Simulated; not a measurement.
# Au2SbKO4, a composed functional: a self-consistent calculation at fixed positions

Program: an electronic-structure code (development build), plane waves with its own PAW datasets. The cell is a known structure type with other elements put in, then strained and with its atoms displaced. It was generated, and needn't be a real material.

## Input

Lengths are in Å, energies in eV and positions fractional. Keys for the starting density, mixing and convergence are left out.

```yaml
crystal:
  lattice:
    - [-3.021627, 2.906743, 3.599388]
    - [3.013096, -3.0095, 3.677936]
    - [3.050213, 3.038087, -3.685047]
  atoms:
    - { symbol: Au, position: [0.239041, 0.736462, 0.490567] }
    - { symbol: Au, position: [0.737339, 0.244514, 0.475312] }
    - { symbol: Sb, position: [0.014271, 0.990955, 0.004227] }
    - { symbol: K, position: [0.516192, 0.511593, 0.995516] }
    - { symbol: O, position: [0.041959, 0.689292, 0.007234] }
    - { symbol: O, position: [0.294472, 0.296978, 0.330791] }
    - { symbol: O, position: [0.673655, 0.998605, 0.97784] }
    - { symbol: O, position: [0.956111, 0.955952, 0.65725] }
kpoints:
  mp_grid: { grid: [4, 4, 4], shift: [0.0, 0.0, 0.5] }
magnetization:
  spin_polarized: false
scf:
  occupations: { method: cold, width: 0.0353 }
  lower_state_search: "off"
hamiltonian:
  pseudopotentials: { kind: paw }
  xc: { exchange: r2scan, correlation: pbesol }
basis:
  ecutwfc: 500
```

## Result

- Free energy: -36682.4436 eV per cell, -4585.3055 eV per atom (its zero depends on the PAW datasets)
- Energy extrapolated to zero smearing: -36682.4436 eV per cell
- Valence electrons: 86
- k-points at the start of the run: 32
- Spin: not polarised

Electrons near each atom are the smooth valence density's integral over a sphere (radii in Å: Au 1.40, Sb 1.40, K 1.40, O 0.95). The spheres may overlap, only waves up to 11 Å⁻¹ are summed, and the values aren't ionic charges.

| Atom | Electrons |
|---|---|
| Au 1 | 17.68 |
| Au 2 | 17.64 |
| Sb 3 | 15.46 |
| K 4 | 7.84 |
| O 5 | 5.85 |
| O 6 | 5.92 |
| O 7 | 5.77 |
| O 8 | 5.81 |

Long-wave Fourier components of the smooth valence density, as its integral over the cell times exp(-iG·r), in electrons:

| h k l | d, Å | Re | Im |
|---|---|---|---|
| 0 1 -1 | 4.668 | 13.6 | 1.71 |
| 1 0 -1 | 4.662 | 10.4 | 0.19 |
| 0 1 0 | 4.653 | 10.9 | 2.49 |
| 1 0 0 | 4.540 | 10.8 | -0.65 |
| 0 0 1 | 4.264 | -7.03 | -2.97 |
| 1 -1 0 | 4.224 | -7.30 | -1.61 |
| 1 1 -1 | 3.638 | -14.2 | -2.31 |
| 1 -1 -1 | 3.031 | 28.7 | -2.87 |
| 1 -1 1 | 2.971 | 26.7 | 1.38 |
| 1 1 -2 | 2.798 | 33.3 | 10.1 |
| 0 2 -1 | 2.782 | 35.4 | -11.7 |
| 1 1 0 | 2.738 | 31.6 | 14.4 |
| 2 0 -1 | 2.731 | 34.5 | -15.0 |
| 1 0 -2 | 2.553 | 3.20 | 9.55 |

This state isn't known to be the ground state.
